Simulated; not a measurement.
# O12Ge4Cu4, PBE +U: a self-consistent calculation at fixed positions

Program: an electronic-structure code (development build), plane waves with its own PAW datasets. The cell matches entry 1539510 of the Crystallography Open Database, at 0.961 times its volume per atom.

## Input

Lengths are in Å, energies in eV and positions fractional. Keys for the starting density, mixing and convergence are left out.

```yaml
crystal:
  lattice:
    - [4.74684269, 0.0, 0.0]
    - [0.0, 8.35878535, 0.0]
    - [0.0, 0.0, 5.80476688]
  atoms:
    - { symbol: O, position: [0.87, 0.25, 0.0] }
    - { symbol: O, position: [0.87, 0.25, 0.5] }
    - { symbol: O, position: [0.13, 0.75, 0.0] }
    - { symbol: O, position: [0.13, 0.75, 0.5] }
    - { symbol: O, position: [0.2813, 0.0838, 0.25] }
    - { symbol: O, position: [0.2813, 0.0838, 0.75] }
    - { symbol: O, position: [0.7187, 0.9162, 0.25] }
    - { symbol: O, position: [0.7187, 0.9162, 0.75] }
    - { symbol: O, position: [0.2813, 0.4162, 0.25] }
    - { symbol: O, position: [0.2813, 0.4162, 0.75] }
    - { symbol: O, position: [0.7187, 0.5838, 0.25] }
    - { symbol: O, position: [0.7187, 0.5838, 0.75] }
    - { symbol: Ge, position: [0.0743, 0.25, 0.25] }
    - { symbol: Ge, position: [0.0743, 0.25, 0.75] }
    - { symbol: Ge, position: [0.9257, 0.75, 0.25] }
    - { symbol: Ge, position: [0.9257, 0.75, 0.75] }
    - { symbol: Cu, position: [0.5, 0.0, 0.0] }
    - { symbol: Cu, position: [0.5, 0.0, 0.5] }
    - { symbol: Cu, position: [0.5, 0.5, 0.0] }
    - { symbol: Cu, position: [0.5, 0.5, 0.5] }
kpoints:
  mp_grid: { grid: [4, 2, 3], shift: [0.0, 0.0, 0.0] }
magnetization:
  spin_polarized: true
scf:
  occupations: { method: fermi_dirac }
hamiltonian:
  pseudopotentials: { kind: paw }
  xc: pbe
  hubbard:
    projectors: all-electron-ortho-atomic
    sites: [{ species: Cu, l: d, u_eff: 3.45 }]
basis:
  ecutwfc: 420
```

## Result

- Free energy: -50479.9126 eV per cell, -2523.9956 eV per atom (its zero depends on the PAW datasets)
- Energy extrapolated to zero smearing: -50479.9124 eV per cell
- Valence electrons: 204
- k-points at the start of the run: 14 (the crystal's symmetry wasn't imposed)
- Spin: collinear

Electrons near each atom are the smooth valence density's integral over a sphere (radii in Å: O 0.95, Ge 1.40, Cu 1.40). The spheres may overlap, only waves up to 11 Å⁻¹ are summed, and the values aren't ionic charges. The spin moments are the program's own, from other spheres that don't overlap.

| Atom | Electrons | Spin moment, μB |
|---|---|---|
| O 1 | 5.83 | 0.00 |
| O 2 | 5.83 | 0.00 |
| O 3 | 5.83 | 0.00 |
| O 4 | 5.83 | 0.00 |
| O 5 | 5.83 | 0.00 |
| O 6 | 5.83 | 0.00 |
| O 7 | 5.83 | 0.00 |
| O 8 | 5.83 | 0.00 |
| O 9 | 5.83 | 0.00 |
| O 10 | 5.83 | 0.00 |
| O 11 | 5.83 | 0.00 |
| O 12 | 5.83 | 0.00 |
| Ge 13 | 15.43 | 0.00 |
| Ge 14 | 15.43 | 0.00 |
| Ge 15 | 15.43 | 0.00 |
| Ge 16 | 15.43 | 0.00 |
| Cu 17 | 19.16 | 0.66 |
| Cu 18 | 19.16 | -0.66 |
| Cu 19 | 19.16 | -0.66 |
| Cu 20 | 19.16 | 0.66 |

Long-wave Fourier components of the smooth valence density, as its integral over the cell times exp(-iG·r), in electrons:

| h k l | d, Å | Re | Im |
|---|---|---|---|
| 1 0 0 | 4.747 | -19.4 | 0.00 |
| 0 2 0 | 4.179 | 20.8 | 0.00 |
| 1 1 0 | 4.128 | -25.1 | 0.00 |
| 1 -1 0 | 4.128 | 25.1 | 0.00 |
| 1 2 0 | 3.137 | -109 | 0.00 |
| 1 -2 0 | 3.137 | -109 | 0.00 |
| 0 0 2 | 2.902 | 2.12 | 0.00 |
| 1 0 2 | 2.476 | -66.1 | 0.00 |
| 1 0 -2 | 2.476 | -66.1 | 0.00 |
| 1 3 0 | 2.403 | -25.4 | 0.00 |
| 1 -3 0 | 2.403 | 25.4 | 0.00 |
| 0 2 2 | 2.384 | 54.9 | 0.00 |
| 0 2 -2 | 2.384 | 54.9 | 0.00 |
| 1 1 2 | 2.374 | 40.9 | 0.00 |

This state isn't known to be the ground state.
